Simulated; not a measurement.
# DyAg2In, PBE: a self-consistent calculation at fixed positions

Program: an electronic-structure code (development build), plane waves with its own PAW datasets. The cell is a slab in vacuum. It was generated, and needn't be a real material.

## Input

Lengths are in Å, energies in eV and positions fractional. Keys for the starting density, mixing and convergence are left out.

```yaml
crystal:
  lattice:
    - [4.906692, 0.0, 0.0]
    - [2.452858, 4.249732, 0.0]
    - [0.0, 0.0, 19.68621344]
  atoms:
    - { symbol: Dy, position: [0.32618, 0.174184, 0.56822575] }
    - { symbol: Ag, position: [0.287521, 0.26643, 0.43177425] }
    - { symbol: Ag, position: [0.931946, 0.939878, 0.52414067] }
    - { symbol: In, position: [0.659643, 0.625839, 0.46919648] }
kpoints:
  mp_grid: { grid: [4, 4, 1], shift: [0.0, 0.0, 0.0] }
magnetization:
  spin_polarized: true
scf:
  occupations: { method: fermi_dirac }
hamiltonian:
  pseudopotentials: { kind: paw }
  xc: pbe
efield:
  axis: 3
  dipole_correction: true
  amplitude: 0.17
basis:
  ecutwfc: 420
```

## Result

- Free energy: -31382.8438 eV per cell, -7845.7110 eV per atom (its zero depends on the PAW datasets)
- Energy extrapolated to zero smearing: -31382.7415 eV per cell
- Valence electrons: 71
- k-points at the start of the run: 10
- Spin: collinear
- Total spin moment of the cell: about 4.5 μB

Electrons near each atom are the smooth valence density's integral over a sphere (radii in Å: Dy 1.40, Ag 1.40, In 1.40). The spheres may overlap, only waves up to 11 Å⁻¹ are summed, and the values aren't ionic charges. The spin moments are the program's own, from other spheres that don't overlap.

| Atom | Electrons | Spin moment, μB |
|---|---|---|
| Dy 1 | 17.87 | 4.45 |
| Ag 2 | 18.04 | 0.00 |
| Ag 3 | 18.13 | 0.00 |
| In 4 | 11.47 | 0.00 |

Long-wave Fourier components of the smooth valence density, as its integral over the cell times exp(-iG·r), in electrons:

| h k l | d, Å | Re | Im |
|---|---|---|---|
| 0 0 1 | 19.686 | -66.2 | 0.68 |
| 0 0 2 | 9.843 | 53.1 | -1.29 |
| 0 0 3 | 6.562 | -35.0 | 1.82 |
| 0 0 4 | 4.922 | 16.1 | -2.32 |
| 0 1 0 | 4.250 | 13.0 | -16.2 |
| 1 0 0 | 4.250 | -1.75 | -13.9 |
| 1 1 0 | 4.249 | -21.1 | 6.80 |
| 0 1 1 | 4.154 | -12.6 | 20.7 |
| 0 1 -1 | 4.154 | -12.1 | 6.84 |
| 1 0 1 | 4.154 | 0.85 | 13.2 |
| 1 0 -1 | 4.154 | 0.90 | 9.80 |
| 1 1 1 | 4.154 | 17.0 | -4.63 |
| 1 1 -1 | 4.154 | 19.8 | -8.05 |
| 0 0 5 | 3.937 | 0.09 | 2.78 |

This state isn't known to be the ground state. An open f shell has many self-consistent states, and a run often ends in a higher one.
